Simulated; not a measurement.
# O3LaNi, r2SCAN: a self-consistent calculation at fixed positions

Program: an electronic-structure code (development build), plane waves with its own PAW datasets. The cell is a known structure type with other elements put in, then strained and with its atoms displaced. It was generated, and needn't be a real material.

## Input

Lengths are in Å, energies in eV and positions fractional. Keys for the starting density, mixing and convergence are left out.

```yaml
crystal:
  lattice:
    - [3.799629, 0.015318, -0.017211]
    - [0.015318, 3.773468, 0.008006]
    - [-0.017211, 0.008006, 3.764715]
  atoms:
    - { symbol: O, position: [0.551111, 0.533785, 0.954828] }
    - { symbol: O, position: [0.018912, 0.466453, 0.506952] }
    - { symbol: O, position: [0.504664, 0.967037, 0.421421] }
    - { symbol: La, position: [0.999677, 0.996681, 0.911983] }
    - { symbol: Ni, position: [0.472743, 0.56884, 0.538336], spin: 2.0 }
kpoints:
  mp_grid: { grid: [5, 5, 5], shift: [0.0, 0.0, 0.5] }
magnetization:
  spin_polarized: true
scf:
  occupations: { method: fermi_dirac }
hamiltonian:
  pseudopotentials: { kind: paw }
  xc: r2scan
basis:
  ecutwfc: 500
```

## Result

- Free energy: -13816.9893 eV per cell, -2763.3979 eV per atom (its zero depends on the PAW datasets)
- Energy extrapolated to zero smearing: -13816.9734 eV per cell
- Valence electrons: 47
- k-points at the start of the run: 63
- Spin: collinear
- Total spin moment of the cell: about 1.0 μB

Electrons near each atom are the smooth valence density's integral over a sphere (radii in Å: O 0.95, La 1.40, Ni 1.38). The spheres may overlap, only waves up to 11 Å⁻¹ are summed, and the values aren't ionic charges. The spin moments are the program's own, from other spheres that don't overlap.

| Atom | Electrons | Spin moment, μB |
|---|---|---|
| O 1 | 5.91 | 0.03 |
| O 2 | 5.80 | 0.07 |
| O 3 | 5.92 | 0.03 |
| La 4 | 8.25 | 0.00 |
| Ni 5 | 20.34 | 0.70 |

Long-wave Fourier components of the smooth valence density, as the integral over the cell of the density times exp(-iG·r), in electrons:

| h k l | d, Å | Re | Im |
|---|---|---|---|
| 1 0 0 | 3.799 | -13.8 | -1.35 |
| 0 1 0 | 3.773 | -12.8 | 7.34 |
| 0 0 1 | 3.765 | -14.2 | 5.68 |
| 1 1 0 | 2.688 | 10.9 | -6.49 |
| 1 0 -1 | 2.687 | 10.4 | 4.00 |
| 0 1 1 | 2.671 | 9.31 | -8.45 |
| 1 -1 0 | 2.667 | 9.75 | 9.01 |
| 1 0 1 | 2.662 | 10.8 | 3.53 |
| 0 1 -1 | 2.659 | 11.6 | 0.20 |
| 1 1 -1 | 2.191 | -0.52 | -3.91 |
| 1 -1 -1 | 2.186 | 3.27 | -14.0 |
| 1 1 1 | 2.184 | 1.28 | 7.93 |
| 1 -1 1 | 2.166 | 1.00 | -2.82 |
| 2 0 0 | 1.900 | 18.3 | 0.86 |

This state isn't known to be the ground state.
